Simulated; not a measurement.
# Hg2Sr3O6, PBE: a self-consistent calculation at fixed positions

Program: an electronic-structure code (development build), plane waves with its own PAW datasets. The cell is a crystal's, with a point defect. It was generated, and needn't be a real material.

## Input

Lengths are in Å, energies in eV and positions fractional. Keys for the starting density, mixing and convergence are left out.

```yaml
crystal:
  lattice:
    - [3.863803, 0.025373, -0.08353]
    - [-1.909928, 3.373313, -0.002408]
    - [-0.413836, -0.252705, 19.057946]
  atoms:
    - { symbol: Hg, position: [0.366978, 0.001553, 0.664374] }
    - { symbol: Hg, position: [0.615923, 0.608158, 0.001373] }
    - { symbol: Sr, position: [0.372464, 0.992566, 0.164235] }
    - { symbol: Sr, position: [0.996931, 0.371303, 0.835192] }
    - { symbol: Sr, position: [0.619063, 0.635576, 0.498509] }
    - { symbol: O, position: [0.6222, 0.629952, 0.103249] }
    - { symbol: O, position: [0.368857, 0.007359, 0.767395] }
    - { symbol: O, position: [0.993492, 0.368517, 0.435604] }
    - { symbol: O, position: [0.619391, 0.623313, 0.896894] }
    - { symbol: O, position: [0.991958, 0.364742, 0.231992] }
    - { symbol: O, position: [0.386316, 0.011752, 0.564007] }
kpoints:
  mp_grid: { grid: [5, 5, 1], shift: [0.5, 0.0, 0.0] }
magnetization:
  spin_polarized: false
scf:
  occupations: { method: fermi_dirac }
  lower_state_search: "off"
hamiltonian:
  pseudopotentials: { kind: paw }
  xc: pbe
basis:
  ecutwfc: 420
```

## Result

- Free energy: -41664.7167 eV per cell, -3787.7015 eV per atom (its zero depends on the PAW datasets)
- Energy extrapolated to zero smearing: -41664.4924 eV per cell
- Valence electrons: 106
- k-points at the start of the run: 13
- Spin: not polarised

Electrons near each atom are the smooth valence density's integral over a sphere (radii in Å: Hg 1.40, Sr 1.40, O 0.95). The spheres may overlap, only waves up to 11 Å⁻¹ are summed, and the values aren't ionic charges.

| Atom | Electrons |
|---|---|
| Hg 1 | 18.91 |
| Hg 2 | 18.85 |
| Sr 3 | 8.11 |
| Sr 4 | 8.11 |
| Sr 5 | 8.11 |
| O 6 | 5.65 |
| O 7 | 5.64 |
| O 8 | 5.39 |
| O 9 | 5.64 |
| O 10 | 5.37 |
| O 11 | 5.65 |

Long-wave Fourier components of the smooth valence density, as its integral over the cell times exp(-iG·r), in electrons:

| h k l | d, Å | Re | Im |
|---|---|---|---|
| 0 0 1 | 19.040 | 9.66 | 16.6 |
| 0 0 2 | 9.520 | 10.1 | -16.7 |
| 0 0 3 | 6.347 | -0.71 | -0.04 |
| 0 0 4 | 4.760 | 6.62 | 13.1 |
| 0 0 5 | 3.808 | 6.97 | -13.6 |
| 0 1 0 | 3.385 | -2.41 | 8.03 |
| 1 0 0 | 3.372 | -25.9 | -0.75 |
| 1 0 -1 | 3.349 | -17.7 | 27.7 |
| 0 1 -1 | 3.348 | -19.0 | -3.69 |
| 1 -1 0 | 3.336 | -1.36 | -10.0 |
| 0 1 1 | 3.318 | -20.5 | 26.3 |
| 1 -1 -1 | 3.300 | 9.97 | 11.8 |
| 1 0 1 | 3.292 | 3.19 | 4.88 |
| 1 -1 1 | 3.273 | 34.0 | -3.15 |

This state isn't known to be the ground state.
